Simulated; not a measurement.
# H4MgCd, a composed functional: a self-consistent calculation at fixed positions

Program: an electronic-structure code (development build), plane waves with its own PAW datasets. The cell is a crystal's, with a point defect. It was generated, and needn't be a real material.

## Input

Lengths are in Å, energies in eV and positions fractional. Keys for the starting density, mixing and convergence are left out.

```yaml
crystal:
  lattice:
    - [4.624332, 0.000189, -0.001493]
    - [0.000189, 4.621299, -0.000854]
    - [-0.000998, -0.000571, 3.091397]
  atoms:
    - { symbol: H, position: [0.320103, 0.289647, 0.034534] }
    - { symbol: H, position: [0.187712, 0.796961, 0.515696] }
    - { symbol: H, position: [0.722064, 0.713209, 0.9869] }
    - { symbol: H, position: [0.828935, 0.219609, 0.497975] }
    - { symbol: Mg, position: [0.004283, 0.981853, 0.939916] }
    - { symbol: Cd, position: [0.504401, 0.472615, 0.463244] }
kpoints:
  mp_grid: { grid: [4, 4, 6], shift: [0.5, 0.5, 0.0] }
magnetization:
  spin_polarized: false
scf:
  occupations: { method: methfessel_paxton, width: 0.0238 }
  lower_state_search: "off"
hamiltonian:
  pseudopotentials: { kind: paw }
  xc: { exchange: rpbe, correlation: lda }
basis:
  ecutwfc: 420
```

## Result

- Free energy: -10322.1950 eV per cell, -1720.3658 eV per atom (its zero depends on the PAW datasets)
- Energy extrapolated to zero smearing: -10322.1950 eV per cell
- Valence electrons: 34
- k-points at the start of the run: 48
- Spin: not polarised

Electrons near each atom are the smooth valence density's integral over a sphere (radii in Å: H 0.66, Mg 1.40, Cd 1.40). The spheres may overlap, only waves up to 11 Å⁻¹ are summed, and the values aren't ionic charges.

| Atom | Electrons |
|---|---|
| H 1 | 0.73 |
| H 2 | 0.73 |
| H 3 | 0.72 |
| H 4 | 0.72 |
| Mg 5 | 9.04 |
| Cd 6 | 18.76 |

Long-wave Fourier components of the smooth valence density, as its integral over the cell times exp(-iG·r), in electrons:

| h k l | d, Å | Re | Im |
|---|---|---|---|
| 1 0 0 | 4.624 | -8.02 | 0.29 |
| 0 1 0 | 4.621 | -8.08 | -1.87 |
| 1 1 0 | 3.269 | 21.5 | 2.74 |
| 1 -1 0 | 3.269 | 21.5 | -4.07 |
| 0 0 1 | 3.091 | -6.79 | -0.53 |
| 1 0 -1 | 2.571 | 16.7 | -5.63 |
| 0 1 -1 | 2.570 | 17.9 | -2.42 |
| 1 0 1 | 2.569 | 16.8 | 4.93 |
| 0 1 1 | 2.569 | 15.8 | 7.95 |
| 2 0 0 | 2.312 | 15.4 | -0.59 |
| 0 2 0 | 2.311 | 14.1 | 5.28 |
| 1 1 -1 | 2.247 | -7.05 | -0.73 |
| 1 -1 -1 | 2.246 | -2.10 | 1.37 |
| 1 -1 1 | 2.246 | -2.37 | 0.85 |

This state isn't known to be the ground state.
